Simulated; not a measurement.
# Zn2Br4, PBE: a self-consistent calculation at fixed positions

Program: an electronic-structure code (development build), plane waves with its own PAW datasets. The cell is strained, with displaced atoms. It was generated, and needn't be a real material.

## Input

Lengths are in Å, energies in eV and positions fractional. Keys for the starting density, mixing and convergence are left out.

```yaml
crystal:
  lattice:
    - [5.69896, 3.418157, 0.033204]
    - [-1.910839, 3.437532, -0.129424]
    - [0.135101, -2.451705, 6.579414]
  atoms:
    - { symbol: Zn, position: [0.023841, 0.991992, 0.023211] }
    - { symbol: Zn, position: [0.500823, 0.537931, 0.972343] }
    - { symbol: Br, position: [0.128827, 0.377398, 0.747359] }
    - { symbol: Br, position: [0.588971, 0.874475, 0.775345] }
    - { symbol: Br, position: [0.452662, 0.197653, 0.303857] }
    - { symbol: Br, position: [0.860129, 0.734573, 0.273211] }
kpoints:
  mp_grid: { grid: [3, 5, 3], shift: [0.0, 0.0, 0.5] }
magnetization:
  spin_polarized: false
scf:
  occupations: { method: fermi_dirac }
  lower_state_search: "off"
hamiltonian:
  pseudopotentials: { kind: paw }
  xc: pbe
basis:
  ecutwfc: 420
```

## Result

- Free energy: -17774.1215 eV per cell, -2962.3536 eV per atom (its zero depends on the PAW datasets)
- Energy extrapolated to zero smearing: -17774.1213 eV per cell
- Valence electrons: 52
- k-points at the start of the run: 23
- Spin: not polarised

Electrons near each atom are the smooth valence density's integral over a sphere (radii in Å: Zn 1.40, Br 1.40). The spheres may overlap, only waves up to 11 Å⁻¹ are summed, and the values aren't ionic charges.

| Atom | Electrons |
|---|---|
| Zn 1 | 10.69 |
| Zn 2 | 10.99 |
| Br 3 | 5.99 |
| Br 4 | 6.11 |
| Br 5 | 5.99 |
| Br 6 | 5.98 |

Long-wave Fourier components of the smooth valence density, as its integral over the cell times exp(-iG·r), in electrons:

| h k l | d, Å | Re | Im |
|---|---|---|---|
| 1 0 0 | 6.560 | -2.95 | 0.06 |
| 0 0 1 | 6.510 | 19.4 | 0.46 |
| 1 0 -1 | 5.032 | -2.94 | 1.57 |
| 1 0 1 | 4.296 | 3.13 | -3.43 |
| 0 1 -1 | 3.827 | 0.41 | 7.72 |
| 0 1 0 | 3.692 | 1.06 | 2.92 |
| 1 1 -1 | 3.407 | 12.3 | -2.49 |
| 2 0 0 | 3.280 | 20.5 | -3.77 |
| 0 0 2 | 3.255 | 4.38 | 4.45 |
| 1 -1 0 | 3.251 | 18.4 | 1.13 |
| 1 -1 1 | 3.212 | 4.09 | -0.46 |
| 1 1 0 | 3.186 | 6.13 | 0.87 |
| 2 0 -1 | 3.133 | 5.91 | -3.65 |
| 1 0 -2 | 3.117 | 1.75 | 5.46 |

This state isn't known to be the ground state.
